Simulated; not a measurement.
# Cl, r2SCAN: a self-consistent calculation at fixed positions

Program: an electronic-structure code (development build), plane waves with its own PAW datasets. The system is an isolated atom, molecule or cluster in a periodic box.

## Input

Lengths are in Å, energies in eV and positions fractional. Keys for the starting density, mixing and convergence are left out.

```yaml
crystal:
  lattice:
    - [9.069029, 0.0, 0.0]
    - [0.0, 8.416327, 0.0]
    - [0.0, 0.0, 8.953371]
  atoms:
    - { symbol: Cl, position: [0.936457, 0.149148, 0.829536] }
kpoints:
  mp_grid: { grid: [1, 1, 1], shift: [0.0, 0.0, 0.0] }
magnetization:
  spin_polarized: false
scf:
  occupations: { method: fermi_dirac, width: 0.0631 }
  lower_state_search: "off"
hamiltonian:
  pseudopotentials: { kind: paw }
  xc: r2scan
basis:
  ecutwfc: 500
```

## Result

- Free energy: -1081.7343 eV per cell, -1081.7343 eV per atom (its zero depends on the PAW datasets)
- Energy extrapolated to zero smearing: -1081.6490 eV per cell
- Valence electrons: 7
- k-points at the start of the run: 1
- Spin: not polarised

Electrons near each atom are the smooth valence density's integral over a sphere (radii in Å: Cl 1.28). The spheres may overlap, only waves up to 11 Å⁻¹ are summed, and the values aren't ionic charges.

| Atom | Electrons |
|---|---|
| Cl 1 | 5.83 |

Long-wave Fourier components of the smooth valence density, as its integral over the cell times exp(-iG·r), in electrons:

| h k l | d, Å | Re | Im |
|---|---|---|---|
| 1 0 0 | 9.069 | 5.94 | 2.51 |
| 0 0 1 | 8.953 | 3.08 | 5.65 |
| 0 1 0 | 8.416 | 3.77 | -5.13 |
| 1 0 1 | 6.372 | 0.59 | 5.90 |
| 1 0 -1 | 6.372 | 4.64 | -3.69 |
| 1 1 0 | 6.169 | 5.04 | -3.01 |
| 1 -1 0 | 6.169 | 1.36 | 5.71 |
| 0 1 1 | 6.132 | 5.80 | 0.78 |
| 0 1 -1 | 6.132 | -2.48 | -5.31 |
| 1 1 1 | 5.080 | 4.65 | 2.75 |
| 1 1 -1 | 5.080 | -0.21 | -5.40 |
| 1 -1 1 | 5.080 | -4.01 | 3.62 |
| 1 -1 -1 | 5.080 | 5.22 | 1.42 |
| 2 0 0 | 4.535 | 3.53 | 3.63 |

This state isn't known to be the ground state.
